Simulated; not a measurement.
# K2Au2S2, a composed functional: a self-consistent calculation at fixed positions

Program: an electronic-structure code (development build), plane waves with its own PAW datasets. The cell matches entry 1510204 of the Crystallography Open Database, at 1.046 times its volume per atom.

## Input

Lengths are in Å, energies in eV and positions fractional. Keys for the starting density, mixing and convergence are left out.

```yaml
crystal:
  lattice:
    - [3.200096, 3.984892, 0.0]
    - [3.200096, -3.984892, 0.0]
    - [0.0, 0.0, -6.619489]
  atoms:
    - { symbol: K, position: [0.373, 0.627, 0.75] }
    - { symbol: K, position: [0.627, 0.373, 0.25] }
    - { symbol: Au, position: [0.0, 0.0, 0.0] }
    - { symbol: Au, position: [0.0, 0.0, 0.5] }
    - { symbol: S, position: [0.792, 0.208, 0.75] }
    - { symbol: S, position: [0.208, 0.792, 0.25] }
kpoints:
  mp_grid: { grid: [4, 4, 3], shift: [0.5, 0.5, 0.0] }
magnetization:
  spin_polarized: false
scf:
  occupations: { method: fermi_dirac }
  lower_state_search: "off"
hamiltonian:
  pseudopotentials: { kind: paw }
  xc: { exchange: { rpw86: 0.29, b88: 0.71 }, correlation: lda }
basis:
  ecutwfc: 420
```

## Result

- Free energy: -31578.9905 eV per cell, -5263.1651 eV per atom (its zero depends on the PAW datasets)
- Energy extrapolated to zero smearing: -31578.9905 eV per cell
- Valence electrons: 68
- k-points at the start of the run: 12
- Spin: not polarised

Electrons near each atom are the smooth valence density's integral over a sphere (radii in Å: K 1.40, Au 1.40, S 1.32). The spheres may overlap, only waves up to 11 Å⁻¹ are summed, and the values aren't ionic charges.

| Atom | Electrons |
|---|---|
| K 1 | 7.83 |
| K 2 | 7.83 |
| Au 3 | 17.94 |
| Au 4 | 17.94 |
| S 5 | 5.47 |
| S 6 | 5.47 |

Long-wave Fourier components of the smooth valence density, as its integral over the cell times exp(-iG·r), in electrons:

| h k l | d, Å | Re | Im |
|---|---|---|---|
| 0 1 0 | 4.990 | 24.3 | 0.00 |
| 1 0 0 | 4.990 | 24.3 | 0.00 |
| 1 -1 0 | 3.985 | 21.4 | 0.00 |
| 0 1 1 | 3.985 | -1.45 | 0.00 |
| 0 1 -1 | 3.985 | 1.45 | 0.00 |
| 1 0 1 | 3.985 | 1.45 | 0.00 |
| 1 0 -1 | 3.985 | -1.45 | 0.00 |
| 1 -1 1 | 3.414 | -14.4 | 0.00 |
| 1 -1 -1 | 3.414 | 14.4 | 0.00 |
| 0 0 2 | 3.310 | 8.05 | 0.00 |
| 1 1 0 | 3.200 | 40.9 | 0.00 |
| 0 1 2 | 2.758 | 27.2 | 0.00 |
| 0 1 -2 | 2.758 | 27.2 | 0.00 |
| 1 0 2 | 2.758 | 27.2 | 0.00 |

This state isn't known to be the ground state.
